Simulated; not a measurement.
# Cs3AlF6, a composed functional: a self-consistent calculation at fixed positions

Program: an electronic-structure code (development build), plane waves with its own PAW datasets. The cell matches entry 7713192 of the Crystallography Open Database, at 1.037 times its volume per atom.

## Input

Lengths are in Å, energies in eV and positions fractional. Keys for the starting density, mixing and convergence are left out.

```yaml
crystal:
  lattice:
    - [0.0, 4.729189, 4.729189]
    - [4.729189, 0.0, 4.729189]
    - [4.729189, 4.729189, 0.0]
  atoms:
    - { symbol: Cs, position: [0.25, 0.25, 0.25] }
    - { symbol: Cs, position: [0.75, 0.75, 0.75] }
    - { symbol: Cs, position: [0.0, 0.0, 0.0] }
    - { symbol: Al, position: [0.5, 0.5, 0.5] }
    - { symbol: F, position: [0.3076, 0.6924, 0.3076] }
    - { symbol: F, position: [0.3076, 0.6924, 0.6924] }
    - { symbol: F, position: [0.6924, 0.3076, 0.6924] }
    - { symbol: F, position: [0.6924, 0.3076, 0.3076] }
    - { symbol: F, position: [0.3076, 0.3076, 0.6924] }
    - { symbol: F, position: [0.6924, 0.6924, 0.3076] }
kpoints:
  mp_grid: { grid: [2, 2, 2], shift: [0, 0, 0] }
magnetization:
  spin_polarized: false
scf:
  occupations: { method: fermi_dirac, width: 0.059 }
hamiltonian:
  pseudopotentials: { kind: paw }
  xc: { preset: r2scan0, exx: 0.265 }
basis:
  ecutwfc: 500
```

## Result

The hybrid ran on the mesh above. Its free energy and density were then corrected to a 4×4×4 mesh, by adding the change that an r2SCAN run showed between the two meshes.

- Free energy: -22471.3756 eV per cell, -2247.1376 eV per atom (its zero depends on the PAW datasets)
- Valence electrons: 72
- k-points at the start of the run: 3
- Spin: not polarised

Electrons near each atom are the smooth valence density's integral over a sphere (radii in Å: Cs 1.40, Al 1.40, F 0.96). The spheres may overlap, only waves up to 11 Å⁻¹ are summed, and the values aren't ionic charges.

| Atom | Electrons |
|---|---|
| Cs 1 | 6.66 |
| Cs 2 | 6.66 |
| Cs 3 | 6.70 |
| Al 4 | 4.50 |
| F 5 | 6.80 |
| F 6 | 6.80 |
| F 7 | 6.80 |
| F 8 | 6.80 |
| F 9 | 6.80 |
| F 10 | 6.80 |

Long-wave Fourier components of the smooth valence density, as its integral over the cell times exp(-iG·r), in electrons:

| h k l | d, Å | Re | Im |
|---|---|---|---|
| 0 0 1 | 5.461 | -9.60 | 0.00 |
| 0 1 0 | 5.461 | -9.60 | 0.00 |
| 1 0 0 | 5.461 | -9.60 | 0.00 |
| 1 1 1 | 5.461 | -9.60 | 0.00 |
| 0 1 1 | 4.729 | 12.2 | 0.00 |
| 1 0 1 | 4.729 | 12.2 | 0.00 |
| 1 1 0 | 4.729 | 12.2 | 0.00 |
| 0 1 -1 | 3.344 | 5.59 | 0.00 |
| 1 0 -1 | 3.344 | 5.59 | 0.00 |
| 1 1 2 | 3.344 | 5.59 | 0.00 |
| 1 2 1 | 3.344 | 5.59 | 0.00 |
| 1 -1 0 | 3.344 | 5.59 | 0.00 |
| 2 1 1 | 3.344 | 5.59 | 0.00 |
| 0 1 2 | 2.852 | 4.36 | 0.00 |

This state isn't known to be the ground state.
